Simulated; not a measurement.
# Ca2TlN2, Hartree-Fock: a self-consistent calculation at fixed positions

Program: an electronic-structure code (development build), plane waves with its own PAW datasets. The cell is a known structure type with other elements put in, at an estimated volume. It was generated, and needn't be a real material.

## Input

Lengths are in Å, energies in eV and positions fractional. Keys for the starting density, mixing and convergence are left out.

```yaml
crystal:
  lattice:
    - [0.0, 4.032709, 0.0]
    - [4.032709, 0.0, 0.0]
    - [2.016355, 2.016355, -6.339959]
  atoms:
    - { symbol: Ca, position: [0.3443, 0.3443, 0.3114] }
    - { symbol: Ca, position: [0.6557, 0.6557, 0.6886] }
    - { symbol: Tl, position: [0.0, 0.0, 0.0] }
    - { symbol: "N", position: [0.1411, 0.1411, 0.7178] }
    - { symbol: "N", position: [0.8589, 0.8589, 0.2822] }
kpoints:
  mp_grid: { grid: [3, 3, 2], shift: [0, 0, 0] }
magnetization:
  spin_polarized: false
scf:
  occupations: { method: fermi_dirac }
hamiltonian:
  pseudopotentials: { kind: paw }
  xc: hf
basis:
  ecutwfc: 420
```

## Result

The hybrid ran on the mesh above. Its free energy and density were then corrected to a 5×5×3 mesh, by adding the change that a PBE run showed between the two meshes.

- Free energy: -15661.1355 eV per cell, -3132.2271 eV per atom (its zero depends on the PAW datasets)
- Valence electrons: 43
- k-points at the start of the run: 8
- Spin: not polarised

Electrons near each atom are the smooth valence density's integral over a sphere (radii in Å: Ca 1.40, Tl 1.40, N 1.02). The spheres may overlap, only waves up to 11 Å⁻¹ are summed, and the values aren't ionic charges.

| Atom | Electrons |
|---|---|
| Ca 1 | 8.25 |
| Ca 2 | 8.25 |
| Tl 3 | 12.37 |
| N 4 | 5.03 |
| N 5 | 5.03 |

Long-wave Fourier components of the smooth valence density, as its integral over the cell times exp(-iG·r), in electrons:

| h k l | d, Å | Re | Im |
|---|---|---|---|
| 0 0 1 | 6.340 | 2.69 | 0.00 |
| 0 1 1 | 3.843 | 6.46 | 0.00 |
| 1 0 1 | 3.843 | 6.46 | 0.00 |
| 0 1 0 | 3.843 | 6.45 | 0.00 |
| 1 0 0 | 3.843 | 6.45 | 0.00 |
| 0 0 2 | 3.170 | -8.03 | 0.00 |
| 0 1 2 | 2.918 | 11.0 | 0.00 |
| 0 1 -1 | 2.918 | 11.0 | 0.00 |
| 1 0 2 | 2.918 | 11.0 | 0.00 |
| 1 0 -1 | 2.918 | 11.0 | 0.00 |
| 1 1 1 | 2.852 | 24.0 | 0.00 |
| 1 -1 0 | 2.852 | 23.9 | 0.00 |
| 1 1 0 | 2.601 | 0.81 | 0.00 |
| 1 1 2 | 2.601 | 0.81 | 0.00 |

This state isn't known to be the ground state.
